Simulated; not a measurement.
# Pd4Ge4, r2SCAN: a self-consistent calculation at fixed positions

Program: an electronic-structure code (development build), plane waves with its own PAW datasets. The cell is a crystal's, with a point defect. It was generated, and needn't be a real material.

## Input

Lengths are in Å, energies in eV and positions fractional. Keys for the starting density, mixing and convergence are left out.

```yaml
crystal:
  lattice:
    - [6.415425, 0.01074, 0.00702]
    - [0.009921, 5.745137, -0.026642]
    - [0.003904, -0.01604, 3.447765]
  atoms:
    - { symbol: Pd, position: [0.18201, 0.038371, 0.178946] }
    - { symbol: Ge, position: [0.865666, 0.986703, 0.68572] }
    - { symbol: Pd, position: [0.689461, 0.503056, 0.767279] }
    - { symbol: Pd, position: [0.324422, 0.468573, 0.307407] }
    - { symbol: Ge, position: [0.591256, 0.191666, 0.250974] }
    - { symbol: Ge, position: [0.418448, 0.790778, 0.75437] }
    - { symbol: Ge, position: [0.080911, 0.284925, 0.71032] }
    - { symbol: Pd, position: [0.934421, 0.689012, 0.227355] }
kpoints:
  mp_grid: { grid: [3, 3, 5], shift: [0.5, 0.0, 0.0] }
magnetization:
  spin_polarized: false
scf:
  occupations: { method: fermi_dirac, width: 0.0103 }
  lower_state_search: "off"
hamiltonian:
  pseudopotentials: { kind: paw }
  xc: r2scan
basis:
  ecutwfc: 500
```

## Result

- Free energy: -45154.1187 eV per cell, -5644.2648 eV per atom (its zero depends on the PAW datasets)
- Energy extrapolated to zero smearing: -45154.1181 eV per cell
- Valence electrons: 128
- k-points at the start of the run: 23
- Spin: not polarised

Electrons near each atom are the smooth valence density's integral over a sphere (radii in Å: Pd 1.40, Ge 1.40). The spheres may overlap, only waves up to 11 Å⁻¹ are summed, and the values aren't ionic charges.

| Atom | Electrons |
|---|---|
| Pd 1 | 17.77 |
| Ge 2 | 13.36 |
| Pd 3 | 17.60 |
| Pd 4 | 17.62 |
| Ge 5 | 13.08 |
| Ge 6 | 13.02 |
| Ge 7 | 13.61 |
| Pd 8 | 17.56 |

Long-wave Fourier components of the smooth valence density, as its integral over the cell times exp(-iG·r), in electrons:

| h k l | d, Å | Re | Im |
|---|---|---|---|
| 1 0 0 | 6.415 | 6.08 | -3.69 |
| 0 1 0 | 5.745 | -4.74 | -2.50 |
| 1 1 0 | 4.287 | 5.75 | -2.88 |
| 1 -1 0 | 4.272 | 18.3 | -7.41 |
| 0 0 1 | 3.448 | -2.21 | -4.00 |
| 2 0 0 | 3.208 | -2.44 | 2.01 |
| 1 0 1 | 3.040 | -17.5 | -1.54 |
| 1 0 -1 | 3.034 | 17.9 | -0.30 |
| 0 1 -1 | 2.968 | 7.90 | 4.46 |
| 0 1 1 | 2.944 | -0.22 | 2.45 |
| 0 2 0 | 2.873 | 9.00 | -5.26 |
| 2 1 0 | 2.805 | -26.6 | 3.81 |
| 2 -1 0 | 2.797 | 36.6 | -8.28 |
| 1 -1 1 | 2.694 | -28.8 | -12.3 |

This state isn't known to be the ground state.
